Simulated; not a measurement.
# CoN2C2S2, PBE: a self-consistent calculation at fixed positions

Program: an electronic-structure code (development build), plane waves with its own PAW datasets. The cell is a slab in vacuum. It was generated, and needn't be a real material.

## Input

Lengths are in Å, energies in eV and positions fractional. Keys for the starting density, mixing and convergence are left out.

```yaml
crystal:
  lattice:
    - [3.733357, 0.0, 0.0]
    - [-0.028979, -6.196914, 0.0]
    - [0.0, 0.0, 13.842109]
  atoms:
    - { symbol: Co, position: [0.936548, 0.040965, 0.045563] }
    - { symbol: "N", position: [0.463314, 0.025982, 0.318626] }
    - { symbol: "N", position: [0.95196, 0.249914, 0.14764] }
    - { symbol: C, position: [0.439678, 0.93651, 0.239307] }
    - { symbol: C, position: [0.925461, 0.352722, 0.222696] }
    - { symbol: S, position: [0.436802, 0.83146, 0.134698] }
    - { symbol: S, position: [0.928223, 0.469538, 0.330169] }
kpoints:
  mp_grid: { grid: [5, 3, 1], shift: [0.0, 0.0, 0.0] }
magnetization:
  spin_polarized: false
scf:
  occupations: { method: fermi_dirac }
  lower_state_search: "off"
hamiltonian:
  pseudopotentials: { kind: paw }
  xc: pbe
basis:
  ecutwfc: 420
```

## Result

- Free energy: -8194.0177 eV per cell, -1170.5740 eV per atom (its zero depends on the PAW datasets)
- Energy extrapolated to zero smearing: -8193.8606 eV per cell
- Valence electrons: 47
- k-points at the start of the run: 8
- Spin: not polarised

Electrons near each atom are the smooth valence density's integral over a sphere (radii in Å: Co 1.39, N 1.02, C 1.06, S 1.32). The spheres may overlap, only waves up to 11 Å⁻¹ are summed, and the values aren't ionic charges.

| Atom | Electrons |
|---|---|
| Co 1 | 16.22 |
| N 2 | 5.03 |
| N 3 | 5.23 |
| C 4 | 4.73 |
| C 5 | 4.61 |
| S 6 | 5.69 |
| S 7 | 5.44 |

Long-wave Fourier components of the smooth valence density, as its integral over the cell times exp(-iG·r), in electrons:

| h k l | d, Å | Re | Im |
|---|---|---|---|
| 0 0 1 | 13.842 | 18.7 | -30.3 |
| 0 0 2 | 6.921 | -1.24 | -12.0 |
| 0 1 0 | 6.197 | 18.3 | -7.46 |
| 0 1 1 | 5.656 | 11.4 | -10.4 |
| 0 1 -1 | 5.656 | 20.3 | 3.67 |
| 0 1 2 | 4.617 | 8.15 | -10.2 |
| 0 1 -2 | 4.617 | 12.1 | 9.29 |
| 0 0 3 | 4.614 | 8.27 | -8.19 |
| 1 0 0 | 3.733 | 12.3 | 5.93 |
| 0 1 3 | 3.701 | 6.47 | -10.9 |
| 0 1 -3 | 3.701 | 9.13 | 7.81 |
| 1 0 1 | 3.604 | 14.6 | 1.41 |
| 1 0 -1 | 3.604 | 10.4 | 7.96 |
| 0 0 4 | 3.461 | 1.54 | -13.9 |

This state isn't known to be the ground state.
